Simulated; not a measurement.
# MnPt3, PBE: a self-consistent calculation at fixed positions

Program: an electronic-structure code (development build), plane waves with its own PAW datasets. The cell matches entry 1523341 of the Crystallography Open Database, at 1.031 times its volume per atom.

## Input

Lengths are in Å, energies in eV and positions fractional. Keys for the starting density, mixing and convergence are left out.

```yaml
crystal:
  lattice:
    - [3.939386, 0.0, 0.0]
    - [0.0, 3.939386, 0.0]
    - [0.0, 0.0, 3.939386]
  atoms:
    - { symbol: Mn, position: [0.0, 0.0, 0.0] }
    - { symbol: Pt, position: [0.0, 0.5, 0.5] }
    - { symbol: Pt, position: [0.5, 0.0, 0.5] }
    - { symbol: Pt, position: [0.5, 0.5, 0.0] }
kpoints:
  mp_grid: { grid: [5, 5, 5], shift: [0.0, 0.0, 0.0] }
magnetization:
  spin_polarized: false
scf:
  occupations: { method: fermi_dirac }
  lower_state_search: "off"
hamiltonian:
  pseudopotentials: { kind: paw }
  xc: pbe
basis:
  ecutwfc: 420
```

## Result

- Free energy: -41467.8316 eV per cell, -10366.9579 eV per atom (its zero depends on the PAW datasets)
- Energy extrapolated to zero smearing: -41467.6953 eV per cell
- Valence electrons: 69
- k-points at the start of the run: 10
- Spin: not polarised

Electrons near each atom are the smooth valence density's integral over a sphere (radii in Å: Mn 1.40, Pt 1.40). The spheres may overlap, only waves up to 11 Å⁻¹ are summed, and the values aren't ionic charges.

| Atom | Electrons |
|---|---|
| Mn 1 | 14.40 |
| Pt 2 | 17.01 |
| Pt 3 | 17.01 |
| Pt 4 | 17.01 |

Long-wave Fourier components of the smooth valence density, as its integral over the cell times exp(-iG·r), in electrons:

| h k l | d, Å | Re | Im |
|---|---|---|---|
| 0 0 1 | 3.939 | -1.32 | 0.00 |
| 0 1 0 | 3.939 | -1.32 | 0.00 |
| 1 0 0 | 3.939 | -1.32 | 0.00 |
| 0 1 1 | 2.786 | -0.19 | 0.00 |
| 0 1 -1 | 2.786 | -0.19 | 0.00 |
| 1 0 1 | 2.786 | -0.19 | 0.00 |
| 1 0 -1 | 2.786 | -0.19 | 0.00 |
| 1 1 0 | 2.786 | -0.19 | 0.00 |
| 1 -1 0 | 2.786 | -0.19 | 0.00 |
| 1 1 1 | 2.274 | 31.8 | 0.00 |
| 1 1 -1 | 2.274 | 31.8 | 0.00 |
| 1 -1 1 | 2.274 | 31.8 | 0.00 |
| 1 -1 -1 | 2.274 | 31.8 | 0.00 |
| 0 0 2 | 1.970 | 25.9 | 0.00 |

This state isn't known to be the ground state.
